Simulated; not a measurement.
# B2Ru3Er, PBE: a self-consistent calculation at fixed positions

Program: an electronic-structure code (development build), plane waves with its own PAW datasets. The cell matches entry 1510672 of the Crystallography Open Database, at 1.009 times its volume per atom.

## Input

Lengths are in Å, energies in eV and positions fractional. Keys for the starting density, mixing and convergence are left out.

```yaml
crystal:
  lattice:
    - [2.741696, 4.748755, 0.0]
    - [-2.741696, 4.748755, 0.0]
    - [0.0, 0.0, 3.026046]
  atoms:
    - { symbol: B, position: [0.3333, 0.3334, 0.0] }
    - { symbol: B, position: [0.6666, 0.6667, 0.0] }
    - { symbol: Ru, position: [0.5, 0.5, 0.5] }
    - { symbol: Ru, position: [0.5, 0.0, 0.5] }
    - { symbol: Ru, position: [0.0, 0.5, 0.5] }
    - { symbol: Er, position: [0.0, 0.0, 0.0] }
kpoints:
  mp_grid: { grid: [4, 4, 6], shift: [0.0, 0.0, 0.5] }
magnetization:
  spin_polarized: false
scf:
  occupations: { method: cold, width: 0.1592 }
  lower_state_search: "off"
hamiltonian:
  pseudopotentials: { kind: paw }
  xc: pbe
basis:
  ecutwfc: 420
```

## Result

- Free energy: -30035.9624 eV per cell, -5005.9937 eV per atom (its zero depends on the PAW datasets)
- Energy extrapolated to zero smearing: -30035.9839 eV per cell
- Valence electrons: 76
- k-points at the start of the run: 21
- Spin: not polarised

Electrons near each atom are the smooth valence density's integral over a sphere (radii in Å: B 1.15, Ru 1.40, Er 1.40). The spheres may overlap, only waves up to 11 Å⁻¹ are summed, and the values aren't ionic charges.

| Atom | Electrons |
|---|---|
| B 1 | 3.17 |
| B 2 | 3.17 |
| Ru 3 | 15.50 |
| Ru 4 | 15.50 |
| Ru 5 | 15.50 |
| Er 6 | 20.08 |

Long-wave Fourier components of the smooth valence density, as its integral over the cell times exp(-iG·r), in electrons:

| h k l | d, Å | Re | Im |
|---|---|---|---|
| 0 1 0 | 4.749 | 3.07 | 0.00 |
| 1 0 0 | 4.749 | 3.07 | 0.00 |
| 1 1 0 | 4.749 | 3.07 | 0.00 |
| 0 0 1 | 3.026 | -11.7 | 0.00 |
| 1 -1 0 | 2.742 | 7.02 | 0.00 |
| 1 2 0 | 2.742 | 7.02 | 0.00 |
| 2 1 0 | 2.742 | 7.02 | 0.00 |
| 0 1 1 | 2.552 | 20.0 | 0.00 |
| 0 1 -1 | 2.552 | 20.0 | 0.00 |
| 1 0 1 | 2.552 | 20.0 | 0.00 |
| 1 0 -1 | 2.552 | 20.0 | 0.00 |
| 1 1 1 | 2.552 | 20.0 | 0.00 |
| 1 1 -1 | 2.552 | 20.0 | 0.00 |
| 0 2 0 | 2.374 | 33.5 | 0.00 |

This state isn't known to be the ground state.
